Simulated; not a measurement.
# Rb2Sb2O4, a composed functional: a self-consistent calculation at fixed positions

Program: an electronic-structure code (development build), plane waves with its own PAW datasets. The cell is a known structure type with other elements put in, at an estimated volume. It was generated, and needn't be a real material.

## Input

Lengths are in Å, energies in eV and positions fractional. Keys for the starting density, mixing and convergence are left out.

```yaml
crystal:
  lattice:
    - [4.042718, 4.87603, 0.0]
    - [4.042718, -4.87603, 0.0]
    - [2.940597, 0.0, -4.724267]
  atoms:
    - { symbol: Rb, position: [0.64782, 0.35218, 0.75] }
    - { symbol: Rb, position: [0.35218, 0.64782, 0.25] }
    - { symbol: Sb, position: [0.08025, 0.91975, 0.75] }
    - { symbol: Sb, position: [0.91975, 0.08025, 0.25] }
    - { symbol: O, position: [0.7868, 0.8742, 0.7015] }
    - { symbol: O, position: [0.1258, 0.2132, 0.7985] }
    - { symbol: O, position: [0.2132, 0.1258, 0.2985] }
    - { symbol: O, position: [0.8742, 0.7868, 0.2015] }
kpoints:
  mp_grid: { grid: [2, 2, 3], shift: [0, 0, 0] }
magnetization:
  spin_polarized: false
scf:
  occupations: { method: fermi_dirac }
hamiltonian:
  pseudopotentials: { kind: paw }
  xc:
    exchange: pbe
    correlation: pbe
    exx: { coeff: 0.307, omega: 0.275 }
basis:
  ecutwfc: 420
```

## Result

The hybrid ran on the mesh above. Its free energy and density were then corrected to a 3×3×4 mesh, by adding the change that a PBE run showed between the two meshes.

- Free energy: -21790.2675 eV per cell, -2723.7834 eV per atom (its zero depends on the PAW datasets)
- Valence electrons: 72
- k-points at the start of the run: 6
- Spin: not polarised

Electrons near each atom are the smooth valence density's integral over a sphere (radii in Å: Rb 1.40, Sb 1.40, O 0.95). The spheres may overlap, only waves up to 11 Å⁻¹ are summed, and the values aren't ionic charges.

| Atom | Electrons |
|---|---|
| Rb 1 | 7.45 |
| Rb 2 | 7.45 |
| Sb 3 | 13.47 |
| Sb 4 | 13.47 |
| O 5 | 5.75 |
| O 6 | 5.75 |
| O 7 | 5.75 |
| O 8 | 5.75 |

Long-wave Fourier components of the smooth valence density, as the integral over the cell of the density times exp(-iG·r), in electrons:

| h k l | d, Å | Re | Im |
|---|---|---|---|
| 0 1 0 | 5.613 | 24.0 | 0.00 |
| 1 0 0 | 5.613 | 24.0 | 0.00 |
| 1 -1 0 | 4.876 | 27.6 | 0.00 |
| 0 1 1 | 4.770 | -0.05 | 0.00 |
| 1 0 1 | 4.770 | 0.05 | 0.00 |
| 1 1 0 | 3.432 | 18.7 | 0.00 |
| 1 -1 1 | 3.393 | 15.8 | 0.00 |
| 1 -1 -1 | 3.393 | -15.8 | 0.00 |
| 0 2 1 | 3.063 | -30.9 | 0.00 |
| 2 0 1 | 3.063 | 30.9 | 0.00 |
| 0 1 -1 | 3.027 | -1.55 | 0.00 |
| 1 0 -1 | 3.027 | 1.55 | 0.00 |
| 1 -2 0 | 2.938 | 14.1 | 0.00 |
| 2 -1 0 | 2.938 | 14.1 | 0.00 |

This state isn't known to be the ground state.
